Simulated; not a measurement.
# Ag, r2SCAN0: a self-consistent calculation at fixed positions

Program: an electronic-structure code (development build), plane waves with its own PAW datasets. The cell is a known structure type with other elements put in, then strained and with its atoms displaced. It was generated, and needn't be a real material.

## Input

Lengths are in Å, energies in eV and positions fractional. Keys for the starting density, mixing and convergence are left out.

```yaml
crystal:
  lattice:
    - [-0.031236, 2.131251, 2.211901]
    - [2.149648, -0.01379, 2.194455]
    - [2.116087, 2.080243, 0.019771]
  atoms:
    - { symbol: Ag, position: [0.981526, 0.007353, 0.975448] }
kpoints:
  mp_grid: { grid: [4, 4, 5], shift: [0, 0, 0] }
magnetization:
  spin_polarized: false
scf:
  occupations: { method: fermi_dirac, width: 0.0673 }
hamiltonian:
  pseudopotentials: { kind: paw }
  xc: r2scan0
basis:
  ecutwfc: 500
```

## Result

The hybrid ran on the mesh above. Its free energy and density were then corrected to a 7×7×7 mesh, by adding the change that an r2SCAN run showed between the two meshes.

- Free energy: -7603.2659 eV per cell, -7603.2659 eV per atom (its zero depends on the PAW datasets)
- Valence electrons: 19
- k-points at the start of the run: 42
- Spin: not polarised

Electrons near each atom are the smooth valence density's integral over a sphere (radii in Å: Ag 1.40). The spheres may overlap, only waves up to 11 Å⁻¹ are summed, and the values aren't ionic charges.

| Atom | Electrons |
|---|---|
| Ag 1 | 17.98 |

Long-wave Fourier components of the smooth valence density, as its integral over the cell times exp(-iG·r), in electrons:

| h k l | d, Å | Re | Im |
|---|---|---|---|
| 1 0 0 | 2.522 | 10.9 | 1.27 |
| 0 1 0 | 2.495 | 10.8 | -0.50 |
| 1 1 1 | 2.473 | 10.5 | 2.39 |
| 0 0 1 | 2.442 | 10.5 | 1.63 |
| 1 1 0 | 2.193 | 9.44 | 0.66 |
| 0 1 1 | 2.148 | 9.18 | 1.00 |
| 1 0 1 | 2.112 | 8.71 | 2.41 |
| 1 2 1 | 1.536 | 5.26 | 0.94 |
| 2 1 1 | 1.534 | 5.02 | 1.78 |
| 1 0 -1 | 1.533 | 5.32 | -0.20 |
| 1 -1 0 | 1.529 | 5.22 | 0.85 |
| 0 1 -1 | 1.508 | 5.03 | -1.02 |
| 1 1 2 | 1.483 | 4.59 | 1.83 |
| 2 1 0 | 1.325 | 3.61 | 0.68 |

This state isn't known to be the ground state.
